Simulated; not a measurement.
# Ti2Sb2, PBE: a self-consistent calculation at fixed positions

Program: an electronic-structure code (development build), plane waves with its own PAW datasets. The cell is a known structure type with other elements put in, at an estimated volume. It was generated, and needn't be a real material.

## Input

Lengths are in Å, energies in eV and positions fractional. Keys for the starting density, mixing and convergence are left out.

```yaml
crystal:
  lattice:
    - [5.66396158, 2.83198079, 2.83198079]
    - [2.83198079, 5.66396158, 2.83198079]
    - [2.83198079, 2.83198079, 5.66396158]
  symmetry: { detect: false, time_reversal: true }
  atoms:
    - { symbol: Ti, position: [0.0, 0.0, 0.0], spin: 1.0 }
    - { symbol: Ti, position: [0.5, 0.5, 0.5], spin: -1.0 }
    - { symbol: Sb, position: [0.25, 0.25, 0.25] }
    - { symbol: Sb, position: [0.75, 0.75, 0.75] }
kpoints:
  mp_grid: { grid: [5, 5, 5], shift: [0.0, 0.0, 0.0] }
magnetization:
  spin_polarized: true
scf:
  occupations: { method: fermi_dirac, width: 0.013 }
hamiltonian:
  pseudopotentials: { kind: paw }
  xc: pbe
basis:
  ecutwfc: 420
```

## Result

- Free energy: -17969.5039 eV per cell, -4492.3760 eV per atom (its zero depends on the PAW datasets)
- Energy extrapolated to zero smearing: -17969.5026 eV per cell
- Valence electrons: 54
- k-points at the start of the run: 63
- Spin: collinear
- Total spin moment of the cell: about 0.4 μB

Electrons near each atom are the smooth valence density's integral over a sphere (radii in Å: Ti 1.40, Sb 1.40). The spheres may overlap, only waves up to 11 Å⁻¹ are summed, and the values aren't ionic charges. The spin moments are the program's own, from other spheres that don't overlap.

| Atom | Electrons | Spin moment, μB |
|---|---|---|
| Ti 1 | 10.76 | 0.63 |
| Ti 2 | 10.75 | -0.27 |
| Sb 3 | 13.30 | -0.01 |
| Sb 4 | 13.30 | -0.01 |

Long-wave Fourier components of the smooth valence density, as the integral over the cell of the density times exp(-iG·r), in electrons:

| h k l | d, Å | Re | Im |
|---|---|---|---|
| 0 1 1 | 3.270 | -3.59 | 0.00 |
| 1 0 1 | 3.270 | -3.59 | 0.00 |
| 1 1 0 | 3.270 | -3.59 | 0.00 |
| 2 2 2 | 3.270 | -3.60 | 0.00 |
| 1 1 2 | 2.832 | 30.7 | 0.00 |
| 1 2 1 | 2.832 | 30.7 | 0.00 |
| 2 1 1 | 2.832 | 30.7 | 0.00 |
| 1 0 -1 | 2.002 | 21.4 | 0.00 |
| 1 -1 0 | 2.002 | 21.4 | 0.00 |
| 0 1 -1 | 2.002 | 21.4 | 0.00 |
| 2 3 3 | 2.002 | 21.4 | 0.00 |
| 3 2 3 | 2.002 | 21.4 | 0.00 |
| 3 3 2 | 2.002 | 21.4 | 0.00 |
| 2 0 0 | 1.708 | -1.68 | 0.00 |

This state isn't known to be the ground state.
